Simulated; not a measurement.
# Pb2Rh2, a composed functional: a self-consistent calculation at fixed positions

Program: an electronic-structure code (development build), plane waves with its own PAW datasets. The cell is a known structure type with other elements put in, then strained and with its atoms displaced. It was generated, and needn't be a real material.

## Input

Lengths are in Å, energies in eV and positions fractional. Keys for the starting density, mixing and convergence are left out.

```yaml
crystal:
  lattice:
    - [3.940226, -0.080813, 0.039706]
    - [-2.040099, 3.578049, 0.022781]
    - [0.055347, 0.068623, 5.590701]
  atoms:
    - { symbol: Pb, position: [0.36449, 0.702635, 0.237951] }
    - { symbol: Pb, position: [0.715333, 0.296368, 0.763658] }
    - { symbol: Rh, position: [0.03478, 0.068014, 0.019534], spin: 1.0 }
    - { symbol: Rh, position: [0.949423, 0.991637, 0.481381], spin: 1.0 }
kpoints:
  mp_grid: { grid: [3, 3, 2], shift: [0, 0, 0] }
magnetization:
  spin_polarized: true
scf:
  occupations: { method: fermi_dirac }
hamiltonian:
  pseudopotentials: { kind: paw }
  xc:
    exchange: pbe
    correlation: pbe
    exx: { coeff: 0.196, omega: 0.165 }
basis:
  ecutwfc: 420
```

## Result

The hybrid ran on the mesh above. Its free energy and density were then corrected to a 5×5×3 mesh, by adding the change that a PBE run showed between the two meshes.

- Free energy: -36626.2953 eV per cell, -9156.5738 eV per atom (its zero depends on the PAW datasets)
- Valence electrons: 62
- k-points at the start of the run: 10
- Spin: collinear, with every site's spin moment under 0.01 μB

Electrons near each atom are the smooth valence density's integral over a sphere (radii in Å: Pb 1.40, Rh 1.40). The spheres may overlap, only waves up to 11 Å⁻¹ are summed, and the values aren't ionic charges.

| Atom | Electrons |
|---|---|
| Pb 1 | 12.37 |
| Pb 2 | 12.30 |
| Rh 3 | 16.71 |
| Rh 4 | 16.57 |

Long-wave Fourier components of the smooth valence density, as its integral over the cell times exp(-iG·r), in electrons:

| h k l | d, Å | Re | Im |
|---|---|---|---|
| 0 0 1 | 5.589 | 1.82 | -3.57 |
| 0 1 0 | 3.535 | 18.1 | -4.44 |
| 1 -1 0 | 3.501 | 11.4 | 8.90 |
| 1 0 0 | 3.382 | 15.4 | 3.07 |
| 0 1 1 | 3.022 | 12.5 | -7.56 |
| 1 -1 1 | 2.975 | 9.75 | -5.44 |
| 1 -1 -1 | 2.959 | -11.1 | 4.57 |
| 0 1 -1 | 2.954 | -14.8 | -2.65 |
| 1 0 1 | 2.932 | -12.6 | -4.63 |
| 1 0 -1 | 2.856 | 11.9 | -6.02 |
| 0 0 2 | 2.794 | 5.97 | 0.03 |
| 0 1 2 | 2.219 | 18.0 | -2.66 |
| 1 -1 2 | 2.190 | 22.3 | 1.32 |
| 1 0 2 | 2.186 | 16.2 | -0.18 |

This state isn't known to be the ground state.
